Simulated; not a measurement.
# V2P2Na2O10, a composed functional +U: a self-consistent calculation at fixed positions

Program: an electronic-structure code (development build), plane waves with its own PAW datasets. The cell is strained, with displaced atoms. It was generated, and needn't be a real material.

## Input

Lengths are in Å, energies in eV and positions fractional. Keys for the starting density, mixing and convergence are left out.

```yaml
crystal:
  lattice:
    - [6.526175, -0.002766, -0.087204]
    - [-0.003586, 8.559031, 0.18509]
    - [-3.121354, 0.142175, 6.592937]
  atoms:
    - { symbol: V, position: [0.753153, 0.268978, 0.025784] }
    - { symbol: V, position: [0.24507, 0.747882, 0.961337] }
    - { symbol: P, position: [0.261198, 0.434759, 0.243728] }
    - { symbol: P, position: [0.759525, 0.950917, 0.741984] }
    - { symbol: Na, position: [0.245628, 0.417105, 0.696781] }
    - { symbol: Na, position: [0.743017, 0.9133, 0.295536] }
    - { symbol: O, position: [0.738147, 0.18753, 0.732494] }
    - { symbol: O, position: [0.225665, 0.674527, 0.244047] }
    - { symbol: O, position: [0.85364, 0.039037, 0.115149] }
    - { symbol: O, position: [0.16111, 0.535122, 0.860832] }
    - { symbol: O, position: [0.045787, 0.327187, 0.081493] }
    - { symbol: O, position: [0.927058, 0.824358, 0.896621] }
    - { symbol: O, position: [0.651252, 0.446232, 0.889602] }
    - { symbol: O, position: [0.346051, 0.966056, 0.134788] }
    - { symbol: O, position: [0.43168, 0.174121, 0.887829] }
    - { symbol: O, position: [0.577843, 0.683492, 0.112051] }
kpoints:
  mp_grid: { grid: [3, 2, 3], shift: [0.5, 0.5, 0.0] }
magnetization:
  spin_polarized: false
scf:
  occupations: { method: methfessel_paxton, width: 0.0276 }
  lower_state_search: "off"
hamiltonian:
  pseudopotentials: { kind: paw }
  xc: { exchange: pbe, correlation: none }
  hubbard:
    projectors: all-electron-ortho-atomic
    sites: [{ species: V, l: d, u_eff: 2.4 }]
basis:
  ecutwfc: 420
```

## Result

- Free energy: -15784.2588 eV per cell, -986.5162 eV per atom (its zero depends on the PAW datasets)
- Energy extrapolated to zero smearing: -15784.2594 eV per cell
- Valence electrons: 114
- k-points at the start of the run: 9
- Spin: not polarised

Electrons near each atom are the smooth valence density's integral over a sphere (radii in Å: V 1.40, P 1.39, Na 1.40, O 0.95). The spheres may overlap, only waves up to 11 Å⁻¹ are summed, and the values aren't ionic charges.

| Atom | Electrons |
|---|---|
| V 1 | 12.86 |
| V 2 | 12.02 |
| P 3 | 4.57 |
| P 4 | 5.13 |
| Na 5 | 8.67 |
| Na 6 | 8.44 |
| O 7 | 5.38 |
| O 8 | 5.38 |
| O 9 | 5.43 |
| O 10 | 5.50 |
| O 11 | 5.71 |
| O 12 | 5.75 |
| O 13 | 5.52 |
| O 14 | 5.28 |
| O 15 | 5.33 |
| O 16 | 5.36 |

Eigenvalues of the Hubbard occupation matrices (for one spin):

- V 1 3d: 0.22 0.29 0.34 0.35 0.40
- V 2 3d: 0.25 0.28 0.30 0.36 0.40

Long-wave Fourier components of the smooth valence density, as its integral over the cell times exp(-iG·r), in electrons:

| h k l | d, Å | Re | Im |
|---|---|---|---|
| 0 1 0 | 8.553 | -1.53 | -0.97 |
| 0 0 1 | 6.546 | 51.3 | 1.35 |
| 1 0 0 | 5.861 | 0.78 | 0.99 |
| 1 0 -1 | 5.822 | -0.86 | 0.55 |
| 0 1 1 | 5.310 | 11.0 | -11.9 |
| 0 1 -1 | 5.093 | -14.2 | 11.2 |
| 1 1 0 | 4.875 | 16.0 | 23.2 |
| 1 -1 -1 | 4.859 | -29.6 | -3.66 |
| 1 -1 0 | 4.795 | -17.6 | 21.0 |
| 1 1 -1 | 4.767 | 33.3 | -6.84 |
| 0 2 0 | 4.277 | -9.04 | 11.3 |
| 0 2 1 | 3.653 | -16.9 | -1.55 |
| 1 0 1 | 3.642 | 5.51 | 1.18 |
| 1 0 -2 | 3.614 | 0.87 | 3.22 |

This state isn't known to be the ground state.
